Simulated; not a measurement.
# Au2Ir4S8, r2SCAN: a self-consistent calculation at fixed positions

Program: an electronic-structure code (development build), plane waves with its own PAW datasets. The cell is a known structure type with other elements put in, at an estimated volume. It was generated, and needn't be a real material.

## Input

Lengths are in Å, energies in eV and positions fractional. Keys for the starting density, mixing and convergence are left out.

```yaml
crystal:
  lattice:
    - [0.0, 6.959567, 0.0]
    - [6.959567, 0.0, 0.0]
    - [3.479783, 3.479783, -5.082273]
  atoms:
    - { symbol: Au, position: [0.0, 0.0, 0.0] }
    - { symbol: Au, position: [0.75, 0.25, 0.5] }
    - { symbol: Ir, position: [0.875, 0.625, 0.75] }
    - { symbol: Ir, position: [0.375, 0.625, 0.25] }
    - { symbol: Ir, position: [0.375, 0.625, 0.75] }
    - { symbol: Ir, position: [0.375, 0.125, 0.25] }
    - { symbol: S, position: [0.629, 0.391, 0.218] }
    - { symbol: S, position: [0.141, 0.403, 0.718] }
    - { symbol: S, position: [0.153, 0.391, 0.218] }
    - { symbol: S, position: [0.141, 0.879, 0.718] }
    - { symbol: S, position: [0.121, 0.859, 0.282] }
    - { symbol: S, position: [0.609, 0.371, 0.782] }
    - { symbol: S, position: [0.597, 0.859, 0.282] }
    - { symbol: S, position: [0.609, 0.847, 0.782] }
kpoints:
  mp_grid: { grid: [3, 3, 4], shift: [0.0, 0.0, 0.5] }
magnetization:
  spin_polarized: false
scf:
  occupations: { method: gaussian, width: 0.1405 }
  lower_state_search: "off"
hamiltonian:
  pseudopotentials: { kind: paw }
  xc: r2scan
basis:
  ecutwfc: 500
```

## Result

- Free energy: -81372.9835 eV per cell, -5812.3560 eV per atom (its zero depends on the PAW datasets)
- Energy extrapolated to zero smearing: -81372.9460 eV per cell
- Valence electrons: 154
- k-points at the start of the run: 12
- Spin: not polarised

Electrons near each atom are the smooth valence density's integral over a sphere (radii in Å: Au 1.40, Ir 1.40, S 1.32). The spheres may overlap, only waves up to 11 Å⁻¹ are summed, and the values aren't ionic charges.

| Atom | Electrons |
|---|---|
| Au 1 | 18.20 |
| Au 2 | 18.20 |
| Ir 3 | 16.20 |
| Ir 4 | 16.20 |
| Ir 5 | 16.20 |
| Ir 6 | 16.20 |
| S 7 | 5.62 |
| S 8 | 5.62 |
| S 9 | 5.62 |
| S 10 | 5.62 |
| S 11 | 5.62 |
| S 12 | 5.62 |
| S 13 | 5.62 |
| S 14 | 5.62 |

Long-wave Fourier components of the smooth valence density, as its integral over the cell times exp(-iG·r), in electrons:

| h k l | d, Å | Re | Im |
|---|---|---|---|
| 0 1 0 | 5.742 | -6.42 | 6.42 |
| 0 1 1 | 5.742 | -6.42 | -6.42 |
| 1 0 0 | 5.742 | -6.42 | -6.42 |
| 1 0 1 | 5.742 | -6.42 | 6.42 |
| 1 1 0 | 3.535 | 26.8 | 0.00 |
| 1 1 2 | 3.535 | 26.8 | 0.00 |
| 1 -1 1 | 3.535 | 26.8 | 0.00 |
| 1 -1 -1 | 3.535 | 26.8 | 0.00 |
| 0 2 1 | 3.480 | 26.3 | 0.00 |
| 2 0 1 | 3.480 | 26.3 | 0.00 |
| 0 1 2 | 3.046 | 24.4 | -24.4 |
| 0 1 -1 | 3.046 | 24.4 | 24.4 |
| 1 0 2 | 3.046 | 24.4 | 24.4 |
| 1 0 -1 | 3.046 | 24.4 | -24.4 |

This state isn't known to be the ground state.
